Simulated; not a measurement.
# ZnAgF3, Hartree-Fock: a self-consistent calculation at fixed positions

Program: an electronic-structure code (development build), plane waves with its own PAW datasets. The cell is strained, with displaced atoms. It was generated, and needn't be a real material.

## Input

Lengths are in Å, energies in eV and positions fractional. Keys for the starting density, mixing and convergence are left out.

```yaml
crystal:
  lattice:
    - [3.788619, 0.004451, 0.01452]
    - [0.004451, 3.815407, -0.000134]
    - [0.01452, -0.000134, 3.824792]
  atoms:
    - { symbol: Zn, position: [0.477359, 0.542816, 0.544556] }
    - { symbol: Ag, position: [0.987008, 0.009122, 0.992132] }
    - { symbol: F, position: [0.504512, 0.484136, 0.990127] }
    - { symbol: F, position: [0.94031, 0.476145, 0.497665] }
    - { symbol: F, position: [0.495141, 0.990743, 0.465388] }
kpoints:
  mp_grid: { grid: [3, 3, 3], shift: [0, 0, 0] }
magnetization:
  spin_polarized: false
scf:
  occupations: { method: gaussian, width: 0.0156 }
hamiltonian:
  pseudopotentials: { kind: paw }
  xc: hf
basis:
  ecutwfc: 420
```

## Result

The hybrid ran on the mesh above. Its free energy and density were then corrected to a 5×5×5 mesh, by adding the change that a PBE run showed between the two meshes.

- Free energy: -13214.2854 eV per cell, -2642.8571 eV per atom (its zero depends on the PAW datasets)
- Valence electrons: 52
- k-points at the start of the run: 14
- Spin: not polarised

Electrons near each atom are the smooth valence density's integral over a sphere (radii in Å: Zn 1.40, Ag 1.40, F 0.96). The spheres may overlap, only waves up to 11 Å⁻¹ are summed, and the values aren't ionic charges.

| Atom | Electrons |
|---|---|
| Zn 1 | 13.12 |
| Ag 2 | 17.77 |
| F 3 | 6.95 |
| F 4 | 6.93 |
| F 5 | 6.94 |

Long-wave Fourier components of the smooth valence density, as its integral over the cell times exp(-iG·r), in electrons:

| h k l | d, Å | Re | Im |
|---|---|---|---|
| 0 0 1 | 3.825 | -0.43 | 2.27 |
| 0 1 0 | 3.815 | -0.51 | 0.47 |
| 1 0 0 | 3.788 | -1.29 | 2.11 |
| 1 0 1 | 2.702 | 14.6 | -0.45 |
| 0 1 -1 | 2.701 | 14.5 | 0.18 |
| 0 1 1 | 2.701 | 13.6 | -5.71 |
| 1 1 0 | 2.692 | 15.2 | -3.47 |
| 1 -1 0 | 2.685 | 13.8 | 3.13 |
| 1 0 -1 | 2.681 | 14.0 | 1.30 |
| 1 1 1 | 2.207 | 15.8 | 7.84 |
| 1 -1 1 | 2.203 | 15.8 | 2.51 |
| 1 1 -1 | 2.196 | 15.5 | 0.33 |
| 1 -1 -1 | 2.192 | 17.3 | -4.68 |
| 0 0 2 | 1.912 | 24.7 | -0.40 |

This state isn't known to be the ground state.
